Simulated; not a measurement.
# Sn2B4O12Mg2N, PBE: a self-consistent calculation at fixed positions

Program: an electronic-structure code (development build), plane waves with its own PAW datasets. The cell is a crystal's, with a point defect. It was generated, and needn't be a real material.

## Input

Lengths are in Å, energies in eV and positions fractional. Keys for the starting density, mixing and convergence are left out.

```yaml
crystal:
  lattice:
    - [7.268547, 4.186852, -0.01365]
    - [-2.391938, 4.133312, -0.000877]
    - [-2.414146, 1.363874, 5.092705]
  atoms:
    - { symbol: Sn, position: [0.235075, 0.251305, 0.517449] }
    - { symbol: Sn, position: [0.744965, 0.735012, 0.513] }
    - { symbol: B, position: [0.089473, 0.622578, 0.798169] }
    - { symbol: B, position: [0.632672, 0.100454, 0.795381] }
    - { symbol: B, position: [0.366407, 0.900896, 0.179569] }
    - { symbol: B, position: [0.855275, 0.429669, 0.162634] }
    - { symbol: O, position: [0.247573, 0.53452, 0.723043] }
    - { symbol: O, position: [0.746783, 0.997795, 0.737911] }
    - { symbol: O, position: [0.115141, 0.910484, 0.727829] }
    - { symbol: O, position: [0.616869, 0.383833, 0.713224] }
    - { symbol: O, position: [0.500482, 0.984029, 0.736822] }
    - { symbol: O, position: [0.990739, 0.475607, 0.719995] }
    - { symbol: O, position: [0.251462, 0.96303, 0.258347] }
    - { symbol: O, position: [0.727296, 0.52678, 0.232338] }
    - { symbol: O, position: [0.362931, 0.63481, 0.240285] }
    - { symbol: O, position: [0.865385, 0.087158, 0.261311] }
    - { symbol: O, position: [0.009537, 0.552028, 0.274497] }
    - { symbol: O, position: [0.502384, 0.980133, 0.256921] }
    - { symbol: Mg, position: [0.979362, 0.988429, 0.984822] }
    - { symbol: Mg, position: [0.492762, 0.55418, 0.002494] }
    - { symbol: "N", position: [0.628207, 0.28563, 0.463323] }
kpoints:
  mp_grid: { grid: [3, 4, 4], shift: [0.5, 0.0, 0.5] }
magnetization:
  spin_polarized: false
scf:
  occupations: { method: fermi_dirac, width: 0.0755 }
  lower_state_search: "off"
hamiltonian:
  pseudopotentials: { kind: paw }
  xc: pbe
basis:
  ecutwfc: 420
```

## Result

- Free energy: -23701.3487 eV per cell, -1128.6357 eV per atom (its zero depends on the PAW datasets)
- Energy extrapolated to zero smearing: -23701.2944 eV per cell
- Valence electrons: 137
- k-points at the start of the run: 24
- Spin: not polarised

Electrons near each atom are the smooth valence density's integral over a sphere (radii in Å: Sn 1.40, B 1.15, O 0.95, Mg 1.40, N 1.02). The spheres may overlap, only waves up to 11 Å⁻¹ are summed, and the values aren't ionic charges.

| Atom | Electrons |
|---|---|
| Sn 1 | 12.17 |
| Sn 2 | 12.35 |
| B 3 | 5.85 |
| B 4 | 7.37 |
| B 5 | 7.74 |
| B 6 | 4.47 |
| O 7 | 5.70 |
| O 8 | 6.05 |
| O 9 | 5.99 |
| O 10 | 6.06 |
| O 11 | 6.00 |
| O 12 | 6.02 |
| O 13 | 5.93 |
| O 14 | 5.89 |
| O 15 | 6.09 |
| O 16 | 5.77 |
| O 17 | 5.76 |
| O 18 | 5.99 |
| Mg 19 | 9.25 |
| Mg 20 | 9.30 |
| N 21 | 4.73 |

Long-wave Fourier components of the smooth valence density, as the integral over the cell of the density times exp(-iG·r), in electrons:

| h k l | d, Å | Re | Im |
|---|---|---|---|
| 1 0 0 | 8.082 | -3.08 | 4.67 |
| 0 0 1 | 5.091 | -11.7 | 1.54 |
| 1 0 -1 | 4.946 | 1.15 | -4.49 |
| 0 1 0 | 4.324 | 0.46 | 5.82 |
| 0 1 1 | 4.323 | 7.36 | 8.37 |
| 2 0 0 | 4.041 | -4.06 | -5.27 |
| 1 -1 -1 | 4.009 | 1.08 | 3.23 |
| 1 1 0 | 4.004 | 0.08 | -0.25 |
| 1 0 1 | 3.866 | 0.51 | 1.40 |
| 2 0 -1 | 3.681 | 9.58 | 8.75 |
| 1 -1 0 | 3.647 | 6.77 | 0.29 |
| 1 1 1 | 3.641 | 10.3 | -5.09 |
| 2 -1 -1 | 3.138 | -6.46 | -2.76 |
| 2 1 0 | 3.132 | -4.80 | 5.35 |

This state isn't known to be the ground state.
